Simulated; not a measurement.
# NbN, a composed functional: a self-consistent calculation at fixed positions

Program: an electronic-structure code (development build), plane waves with its own PAW datasets. The cell matches entry 1537803 of the Crystallography Open Database, at 0.985 times its volume per atom.

## Input

Lengths are in Å, energies in eV and positions fractional. Keys for the starting density, mixing and convergence are left out.

```yaml
crystal:
  lattice:
    - [0.0, 2.17672779, 2.17672779]
    - [2.17672779, 0.0, 2.17672779]
    - [2.17672779, 2.17672779, 0.0]
  atoms:
    - { symbol: Nb, position: [0.5, 0.5, 0.5] }
    - { symbol: "N", position: [0.0, 0.0, 0.0] }
kpoints:
  mp_grid: { grid: [7, 7, 7], shift: [0.0, 0.0, 0.0] }
magnetization:
  spin_polarized: false
scf:
  occupations: { method: cold, width: 0.0143 }
  lower_state_search: "off"
hamiltonian:
  pseudopotentials: { kind: paw }
  xc: { exchange: r2scan, correlation: pbesol }
basis:
  ecutwfc: 500
```

## Result

- Free energy: -4959.0064 eV per cell, -2479.5032 eV per atom (its zero depends on the PAW datasets)
- Energy extrapolated to zero smearing: -4959.0063 eV per cell
- Valence electrons: 18
- k-points at the start of the run: 20
- Spin: not polarised

Electrons near each atom are the smooth valence density's integral over a sphere (radii in Å: Nb 1.40, N 1.02). The spheres may overlap, only waves up to 11 Å⁻¹ are summed, and the values aren't ionic charges.

| Atom | Electrons |
|---|---|
| Nb 1 | 11.83 |
| N 2 | 5.21 |

Long-wave Fourier components of the smooth valence density, as its integral over the cell times exp(-iG·r), in electrons:

| h k l | d, Å | Re | Im |
|---|---|---|---|
| 0 0 1 | 2.514 | -2.51 | 0.00 |
| 0 1 0 | 2.514 | -2.51 | 0.00 |
| 1 0 0 | 2.514 | -2.51 | 0.00 |
| 1 1 1 | 2.514 | -2.51 | 0.00 |
| 0 1 1 | 2.177 | 6.77 | 0.00 |
| 1 0 1 | 2.177 | 6.77 | 0.00 |
| 1 1 0 | 2.177 | 6.77 | 0.00 |
| 1 2 1 | 1.539 | 3.07 | 0.00 |
| 2 1 1 | 1.539 | 3.07 | 0.00 |
| 0 1 -1 | 1.539 | 3.07 | 0.00 |
| 1 0 -1 | 1.539 | 3.07 | 0.00 |
| 1 1 2 | 1.539 | 3.07 | 0.00 |
| 1 -1 0 | 1.539 | 3.07 | 0.00 |
| 0 1 2 | 1.313 | -0.39 | 0.00 |

This state isn't known to be the ground state.
